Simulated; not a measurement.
# O2LiCr, PBE: a self-consistent calculation at fixed positions

Program: an electronic-structure code (development build), plane waves with its own PAW datasets. The cell is strained, with displaced atoms. It was generated, and needn't be a real material.

## Input

Lengths are in Å, energies in eV and positions fractional. Keys for the starting density, mixing and convergence are left out.

```yaml
crystal:
  lattice:
    - [3.052224, -0.006638, -0.060657]
    - [-1.531861, 2.559383, 0.098367]
    - [-0.096748, -1.573768, 4.777435]
  atoms:
    - { symbol: O, position: [0.231031, 0.500908, 0.725044] }
    - { symbol: O, position: [0.743388, 0.539638, 0.282151] }
    - { symbol: Li, position: [0.994558, 0.989472, 0.995225] }
    - { symbol: Cr, position: [0.497993, 0.003877, 0.508399] }
kpoints:
  mp_grid: { grid: [7, 7, 4], shift: [0.0, 0.0, 0.0] }
magnetization:
  spin_polarized: false
scf:
  occupations: { method: fermi_dirac }
  lower_state_search: "off"
hamiltonian:
  pseudopotentials: { kind: paw }
  xc: pbe
basis:
  ecutwfc: 420
```

## Result

- Free energy: -4719.2236 eV per cell, -1179.8059 eV per atom (its zero depends on the PAW datasets)
- Energy extrapolated to zero smearing: -4719.1452 eV per cell
- Valence electrons: 29
- k-points at the start of the run: 99
- Spin: not polarised

Electrons near each atom are the smooth valence density's integral over a sphere (radii in Å: O 0.95, Li 1.40, Cr 1.40). The spheres may overlap, only waves up to 11 Å⁻¹ are summed, and the values aren't ionic charges.

| Atom | Electrons |
|---|---|
| O 1 | 5.71 |
| O 2 | 5.68 |
| Li 3 | 3.10 |
| Cr 4 | 13.98 |

Long-wave Fourier components of the smooth valence density, as the integral over the cell of the density times exp(-iG·r), in electrons:

| h k l | d, Å | Re | Im |
|---|---|---|---|
| 0 0 1 | 4.815 | -11.2 | 0.71 |
| 1 -1 0 | 2.608 | -6.06 | -0.23 |
| 1 0 0 | 2.570 | -6.34 | -0.02 |
| 0 1 -1 | 2.492 | -6.04 | -0.21 |
| 1 0 -1 | 2.465 | 2.17 | -0.25 |
| 0 1 0 | 2.449 | 2.18 | 0.89 |
| 1 -1 1 | 2.417 | 2.23 | -1.54 |
| 0 0 2 | 2.407 | 2.45 | -0.41 |
| 1 -1 -1 | 2.187 | 15.2 | 2.04 |
| 1 0 1 | 2.111 | 14.8 | 0.18 |
| 0 1 -2 | 2.034 | 14.2 | 0.07 |
| 0 1 1 | 1.966 | -3.31 | 0.38 |
| 1 0 -2 | 1.946 | -3.13 | -0.56 |
| 1 -1 2 | 1.884 | -3.26 | 0.71 |

This state isn't known to be the ground state. Spin polarisation was switched off, and a magnetic state may lie much lower.
